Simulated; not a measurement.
# Li2Nb2O6, r2SCAN +U: a self-consistent calculation at fixed positions

Program: an electronic-structure code (development build), plane waves with its own PAW datasets. The cell is a known structure type with other elements put in, at an estimated volume. It was generated, and needn't be a real material.

## Input

Lengths are in Å, energies in eV and positions fractional. Keys for the starting density, mixing and convergence are left out.

```yaml
crystal:
  lattice:
    - [-2.488072, 3.51738, 2.495304]
    - [4.976145, 0.0, 0.0]
    - [2.488072, 3.51738, -2.495304]
  atoms:
    - { symbol: Li, position: [0.2483, 0.9983, 0.2517] }
    - { symbol: Li, position: [0.7517, 0.0017, 0.7483] }
    - { symbol: Nb, position: [0.5, 0.5, 0.5] }
    - { symbol: Nb, position: [0.0, 0.5, 0.0] }
    - { symbol: O, position: [0.716, 0.466, 0.784] }
    - { symbol: O, position: [0.284, 0.534, 0.216] }
    - { symbol: O, position: [0.23, 0.5, 0.73] }
    - { symbol: O, position: [0.77, 0.0, 0.27] }
    - { symbol: O, position: [0.77, 0.5, 0.27] }
    - { symbol: O, position: [0.23, 0.0, 0.73] }
kpoints:
  mp_grid: { grid: [5, 5, 5], shift: [0.5, 0.0, 0.5] }
magnetization:
  spin_polarized: false
scf:
  occupations: { method: fermi_dirac, width: 0.0181 }
  lower_state_search: "off"
hamiltonian:
  pseudopotentials: { kind: paw }
  xc: r2scan
  hubbard:
    projectors: all-electron-ortho-atomic
    sites: [{ species: Nb, l: d, u_eff: 2.01 }]
basis:
  ecutwfc: 500
```

## Result

- Free energy: -12945.4002 eV per cell, -1294.5400 eV per atom (its zero depends on the PAW datasets)
- Energy extrapolated to zero smearing: -12945.4002 eV per cell
- Valence electrons: 68
- k-points at the start of the run: 27
- Spin: not polarised

Electrons near each atom are the smooth valence density's integral over a sphere (radii in Å: Li 1.40, Nb 1.40, O 0.95). The spheres may overlap, only waves up to 11 Å⁻¹ are summed, and the values aren't ionic charges.

| Atom | Electrons |
|---|---|
| Li 1 | 2.68 |
| Li 2 | 2.68 |
| Nb 3 | 14.79 |
| Nb 4 | 14.79 |
| O 5 | 6.17 |
| O 6 | 6.17 |
| O 7 | 6.17 |
| O 8 | 6.17 |
| O 9 | 6.17 |
| O 10 | 6.17 |

Eigenvalues of the Hubbard occupation matrices (for one spin):

- Nb 3 4d: 0.28 0.28 0.28 0.38 0.38
- Nb 4 4d: 0.28 0.28 0.28 0.38 0.38

Long-wave Fourier components of the smooth valence density, as its integral over the cell times exp(-iG·r), in electrons:

| h k l | d, Å | Re | Im |
|---|---|---|---|
| 0 0 1 | 4.070 | -0.46 | 0.00 |
| 1 0 0 | 4.070 | 0.46 | 0.00 |
| 0 1 0 | 3.524 | -21.4 | 0.00 |
| 1 -1 -1 | 3.524 | -21.4 | 0.00 |
| 1 0 1 | 3.517 | 20.9 | 0.00 |
| 1 0 -1 | 2.495 | 5.28 | 0.00 |
| 0 1 2 | 2.489 | -6.18 | 0.00 |
| 1 1 1 | 2.489 | -6.18 | 0.00 |
| 1 -1 1 | 2.489 | -6.18 | 0.00 |
| 2 -1 0 | 2.489 | -6.18 | 0.00 |
| 1 -2 -1 | 2.488 | 5.99 | 0.00 |
| 0 1 -1 | 2.126 | -2.90 | 0.00 |
| 1 1 0 | 2.126 | 2.90 | 0.00 |
| 1 -1 -2 | 2.126 | -2.90 | 0.00 |

This state isn't known to be the ground state.
